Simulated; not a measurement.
# K2P2V2, PBE0: a self-consistent calculation at fixed positions

Program: an electronic-structure code (development build), plane waves with its own PAW datasets. The cell is a known structure type with other elements put in, at an estimated volume. It was generated, and needn't be a real material.

## Input

Lengths are in Å, energies in eV and positions fractional. Keys for the starting density, mixing and convergence are left out.

```yaml
crystal:
  lattice:
    - [4.268904, 0.0, 0.0]
    - [0.0, 4.268904, 0.0]
    - [0.0, 0.0, 7.678021]
  atoms:
    - { symbol: K, position: [0.0, 0.5, 0.644] }
    - { symbol: K, position: [0.5, 0.0, 0.356] }
    - { symbol: P, position: [0.0, 0.5, 0.182] }
    - { symbol: P, position: [0.5, 0.0, 0.818] }
    - { symbol: V, position: [0.0, 0.0, 0.0], spin: 2.0 }
    - { symbol: V, position: [0.5, 0.5, 0.0], spin: 2.0 }
kpoints:
  mp_grid: { grid: [4, 4, 3], shift: [0, 0, 0] }
magnetization:
  spin_polarized: true
scf:
  occupations: { method: fermi_dirac }
hamiltonian:
  pseudopotentials: { kind: paw }
  xc: pbe0
basis:
  ecutwfc: 420
```

## Result

- Free energy: -10416.3346 eV per cell, -1736.0558 eV per atom (its zero depends on the PAW datasets)
- Energy extrapolated to zero smearing: -10416.3344 eV per cell
- Valence electrons: 54
- k-points at the start of the run: 12
- Spin: collinear
- Total spin moment of the cell: about 6.0 μB

Electrons near each atom are the smooth valence density's integral over a sphere (radii in Å: K 1.40, P 1.39, V 1.40). The spheres may overlap, only waves up to 11 Å⁻¹ are summed, and the values aren't ionic charges. The spin moments are the program's own, from other spheres that don't overlap.

| Atom | Electrons | Spin moment, μB |
|---|---|---|
| K 1 | 7.87 | 0.03 |
| K 2 | 7.87 | 0.03 |
| P 3 | 4.62 | -0.15 |
| P 4 | 4.62 | -0.15 |
| V 5 | 12.04 | 2.46 |
| V 6 | 12.04 | 2.46 |

Long-wave Fourier components of the smooth valence density, as its integral over the cell times exp(-iG·r), in electrons:

| h k l | d, Å | Re | Im |
|---|---|---|---|
| 0 0 1 | 7.678 | 17.8 | 0.00 |
| 0 0 2 | 3.839 | 12.6 | 0.00 |
| 0 1 1 | 3.731 | -0.04 | -4.41 |
| 0 1 -1 | 3.731 | 0.04 | 4.41 |
| 1 0 1 | 3.731 | 0.00 | 4.39 |
| 1 0 -1 | 3.731 | 0.00 | -4.39 |
| 1 1 0 | 3.019 | 2.81 | 0.09 |
| 1 -1 0 | 3.019 | 2.81 | -0.09 |
| 0 1 2 | 2.854 | -0.05 | 11.7 |
| 0 1 -2 | 2.854 | 0.05 | -11.7 |
| 1 0 2 | 2.854 | 0.00 | -11.7 |
| 1 0 -2 | 2.854 | 0.00 | 11.7 |
| 1 1 1 | 2.809 | 20.6 | 0.07 |
| 1 1 -1 | 2.809 | 20.6 | 0.07 |

This state isn't known to be the ground state.
